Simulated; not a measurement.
# MgSnNi2, PBE0: a self-consistent calculation at fixed positions

Program: an electronic-structure code (development build), plane waves with its own PAW datasets. The cell is strained, with displaced atoms. It was generated, and needn't be a real material.

## Input

Lengths are in Å, energies in eV and positions fractional. Keys for the starting density, mixing and convergence are left out.

```yaml
crystal:
  lattice:
    - [0.043414, 3.012307, 2.841565]
    - [2.991941, -0.050513, 2.935492]
    - [2.987709, 3.102002, -0.046282]
  atoms:
    - { symbol: Mg, position: [0.485267, 0.509403, 0.475461] }
    - { symbol: Sn, position: [0.058426, 0.94744, 0.026658] }
    - { symbol: Ni, position: [0.25461, 0.265605, 0.228143], spin: 2.0 }
    - { symbol: Ni, position: [0.735217, 0.756285, 0.760143], spin: 2.0 }
kpoints:
  mp_grid: { grid: [5, 5, 5], shift: [0, 0, 0] }
magnetization:
  spin_polarized: true
scf:
  occupations: { method: fermi_dirac }
hamiltonian:
  pseudopotentials: { kind: paw }
  xc: pbe0
basis:
  ecutwfc: 420
```

## Result

- Free energy: -19627.8163 eV per cell, -4906.9541 eV per atom (its zero depends on the PAW datasets)
- Energy extrapolated to zero smearing: -19627.8084 eV per cell
- Valence electrons: 60
- k-points at the start of the run: 63
- Spin: collinear
- Total spin moment of the cell: about 0.0 μB

Electrons near each atom are the smooth valence density's integral over a sphere (radii in Å: Mg 1.40, Sn 1.40, Ni 1.38). The spheres may overlap, only waves up to 11 Å⁻¹ are summed, and the values aren't ionic charges. The spin moments are the program's own, from other spheres that don't overlap.

| Atom | Electrons | Spin moment, μB |
|---|---|---|
| Mg 1 | 9.52 | 0.00 |
| Sn 2 | 12.72 | 0.00 |
| Ni 3 | 17.99 | -0.02 |
| Ni 4 | 18.04 | -0.02 |

Long-wave Fourier components of the smooth valence density, as its integral over the cell times exp(-iG·r), in electrons:

| h k l | d, Å | Re | Im |
|---|---|---|---|
| 0 1 0 | 3.504 | 0.24 | 3.51 |
| 0 0 1 | 3.494 | 4.51 | -2.60 |
| 1 1 1 | 3.426 | 1.16 | -3.26 |
| 1 0 0 | 3.359 | -0.90 | -3.96 |
| 1 0 1 | 3.080 | -13.6 | -4.45 |
| 0 1 1 | 2.968 | -12.2 | 2.89 |
| 1 1 0 | 2.909 | -12.0 | 0.93 |
| 0 1 -1 | 2.166 | 33.1 | -0.88 |
| 1 1 2 | 2.151 | 33.1 | 0.75 |
| 1 -1 0 | 2.123 | 32.1 | -0.46 |
| 1 2 1 | 2.095 | 33.2 | -0.06 |
| 2 1 1 | 2.067 | 31.8 | -0.61 |
| 1 0 -1 | 2.060 | 32.4 | -1.52 |
| 1 0 2 | 1.870 | -4.20 | -5.53 |

This state isn't known to be the ground state.
